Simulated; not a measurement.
# WMgSr2O6, PBE: a self-consistent calculation at fixed positions

Program: an electronic-structure code (development build), plane waves with its own PAW datasets. The cell is a known structure type with other elements put in, then strained and with its atoms displaced. It was generated, and needn't be a real material.

## Input

Lengths are in Å, energies in eV and positions fractional. Keys for the starting density, mixing and convergence are left out.

```yaml
crystal:
  lattice:
    - [-0.060313, 4.048114, 3.987236]
    - [4.000876, -0.076837, 4.003761]
    - [3.923619, 3.987381, 0.00042]
  atoms:
    - { symbol: W, position: [0.007903, 0.990856, 0.996016] }
    - { symbol: Mg, position: [0.496512, 0.50745, 0.49476] }
    - { symbol: Sr, position: [0.237777, 0.253959, 0.257671] }
    - { symbol: Sr, position: [0.753137, 0.753314, 0.748528] }
    - { symbol: O, position: [0.764158, 0.232391, 0.224453] }
    - { symbol: O, position: [0.226545, 0.770996, 0.231058] }
    - { symbol: O, position: [0.226946, 0.76962, 0.772285] }
    - { symbol: O, position: [0.762126, 0.236787, 0.761703] }
    - { symbol: O, position: [0.241347, 0.223791, 0.768025] }
    - { symbol: O, position: [0.775895, 0.775437, 0.212073] }
kpoints:
  mp_grid: { grid: [4, 4, 4], shift: [0.0, 0.0, 0.5] }
magnetization:
  spin_polarized: false
scf:
  occupations: { method: fermi_dirac }
  lower_state_search: "off"
hamiltonian:
  pseudopotentials: { kind: paw }
  xc: pbe
basis:
  ecutwfc: 420
```

## Result

- Free energy: -22813.0067 eV per cell, -2281.3007 eV per atom (its zero depends on the PAW datasets)
- Energy extrapolated to zero smearing: -22813.0067 eV per cell
- Valence electrons: 80
- k-points at the start of the run: 32
- Spin: not polarised

Electrons near each atom are the smooth valence density's integral over a sphere (radii in Å: W 1.40, Mg 1.40, Sr 1.40, O 0.95). The spheres may overlap, only waves up to 11 Å⁻¹ are summed, and the values aren't ionic charges.

| Atom | Electrons |
|---|---|
| W 1 | 14.48 |
| Mg 2 | 9.31 |
| Sr 3 | 8.00 |
| Sr 4 | 8.00 |
| O 5 | 5.78 |
| O 6 | 5.81 |
| O 7 | 5.87 |
| O 8 | 5.74 |
| O 9 | 5.79 |
| O 10 | 5.85 |

Long-wave Fourier components of the smooth valence density, as its integral over the cell times exp(-iG·r), in electrons:

| h k l | d, Å | Re | Im |
|---|---|---|---|
| 0 1 0 | 4.700 | 6.03 | 0.81 |
| 1 0 0 | 4.675 | 6.15 | -0.58 |
| 1 1 1 | 4.583 | 5.26 | 0.33 |
| 0 0 1 | 4.582 | 5.93 | 0.17 |
| 1 0 1 | 4.054 | 15.5 | -0.03 |
| 1 1 0 | 3.995 | 15.7 | 0.68 |
| 0 1 1 | 3.991 | 15.6 | 1.80 |
| 1 -1 0 | 2.894 | 14.1 | -1.14 |
| 0 1 -1 | 2.851 | 14.2 | 0.41 |
| 2 1 1 | 2.840 | 13.9 | 0.52 |
| 1 2 1 | 2.829 | 14.0 | -0.22 |
| 1 0 -1 | 2.818 | 14.0 | 0.78 |
| 1 1 2 | 2.797 | 13.8 | 0.18 |
| 1 -1 1 | 2.465 | -0.71 | -1.31 |

This state isn't known to be the ground state.
